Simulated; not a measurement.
# Ti5Sr2O9, PBE: a self-consistent calculation at fixed positions

Program: an electronic-structure code (development build), plane waves with its own PAW datasets. The cell is a slab in vacuum. It was generated, and needn't be a real material.

## Input

Lengths are in Å, energies in eV and positions fractional. Keys for the starting density, mixing and convergence are left out.

```yaml
crystal:
  lattice:
    - [11.908721, 0.0, 0.0]
    - [0.048391, 4.078292, 0.0]
    - [0.0, 0.0, 19.669875]
  atoms:
    - { symbol: Ti, position: [0.498739, 0.005299, 0.152099] }
    - { symbol: Ti, position: [0.499431, 0.500334, 0.050159] }
    - { symbol: Ti, position: [0.331093, 0.508368, 0.154406] }
    - { symbol: Ti, position: [0.674832, 0.506908, 0.152483] }
    - { symbol: Ti, position: [0.00376, 0.49218, 0.155807] }
    - { symbol: Sr, position: [0.170265, 0.016674, 0.051171] }
    - { symbol: Sr, position: [0.829581, 0.002843, 0.050592] }
    - { symbol: O, position: [0.001893, 0.502639, 0.049279] }
    - { symbol: O, position: [0.0034, 0.997678, 0.153257] }
    - { symbol: O, position: [0.163219, 0.519316, 0.154415] }
    - { symbol: O, position: [0.838903, 0.49484, 0.152633] }
    - { symbol: O, position: [0.328076, 0.508516, 0.049399] }
    - { symbol: O, position: [0.333622, 0.005091, 0.154633] }
    - { symbol: O, position: [0.669616, 0.508836, 0.050574] }
    - { symbol: O, position: [0.674865, 0.00607, 0.154949] }
    - { symbol: O, position: [0.500205, 0.999804, 0.051304] }
kpoints:
  mp_grid: { grid: [2, 5, 1], shift: [0.0, 0.5, 0.0] }
magnetization:
  spin_polarized: false
scf:
  occupations: { method: fermi_dirac }
  lower_state_search: "off"
hamiltonian:
  pseudopotentials: { kind: paw }
  xc: pbe
basis:
  ecutwfc: 420
```

## Result

- Free energy: -24709.9396 eV per cell, -1544.3712 eV per atom (its zero depends on the PAW datasets)
- Energy extrapolated to zero smearing: -24709.8102 eV per cell
- Valence electrons: 134
- k-points at the start of the run: 6
- Spin: not polarised

Electrons near each atom are the smooth valence density's integral over a sphere (radii in Å: Ti 1.40, Sr 1.40, O 0.95). The spheres may overlap, only waves up to 11 Å⁻¹ are summed, and the values aren't ionic charges.

| Atom | Electrons |
|---|---|
| Ti 1 | 11.31 |
| Ti 2 | 11.25 |
| Ti 3 | 11.20 |
| Ti 4 | 11.29 |
| Ti 5 | 11.38 |
| Sr 6 | 7.95 |
| Sr 7 | 7.94 |
| O 8 | 5.53 |
| O 9 | 5.61 |
| O 10 | 5.66 |
| O 11 | 5.65 |
| O 12 | 5.61 |
| O 13 | 5.70 |
| O 14 | 5.63 |
| O 15 | 5.67 |
| O 16 | 5.68 |

Long-wave Fourier components of the smooth valence density, as its integral over the cell times exp(-iG·r), in electrons:

| h k l | d, Å | Re | Im |
|---|---|---|---|
| 0 0 1 | 19.670 | 96.3 | -80.8 |
| 1 0 0 | 11.908 | -12.6 | -0.33 |
| 1 0 1 | 10.187 | -10.7 | 5.76 |
| 1 0 -1 | 10.187 | -10.2 | -6.00 |
| 0 0 2 | 9.835 | 16.3 | -101 |
| 1 0 2 | 7.583 | -5.77 | 8.83 |
| 1 0 -2 | 7.583 | -5.56 | -8.41 |
| 0 0 3 | 6.557 | -39.7 | -57.9 |
| 2 0 0 | 5.954 | 10.8 | 0.08 |
| 1 0 3 | 5.744 | -1.18 | 8.17 |
| 1 0 -3 | 5.744 | -1.81 | -7.88 |
| 2 0 1 | 5.699 | 8.96 | -5.06 |
| 2 0 -1 | 5.699 | 8.71 | 5.01 |
| 2 0 2 | 5.093 | 4.69 | -7.41 |

This state isn't known to be the ground state.
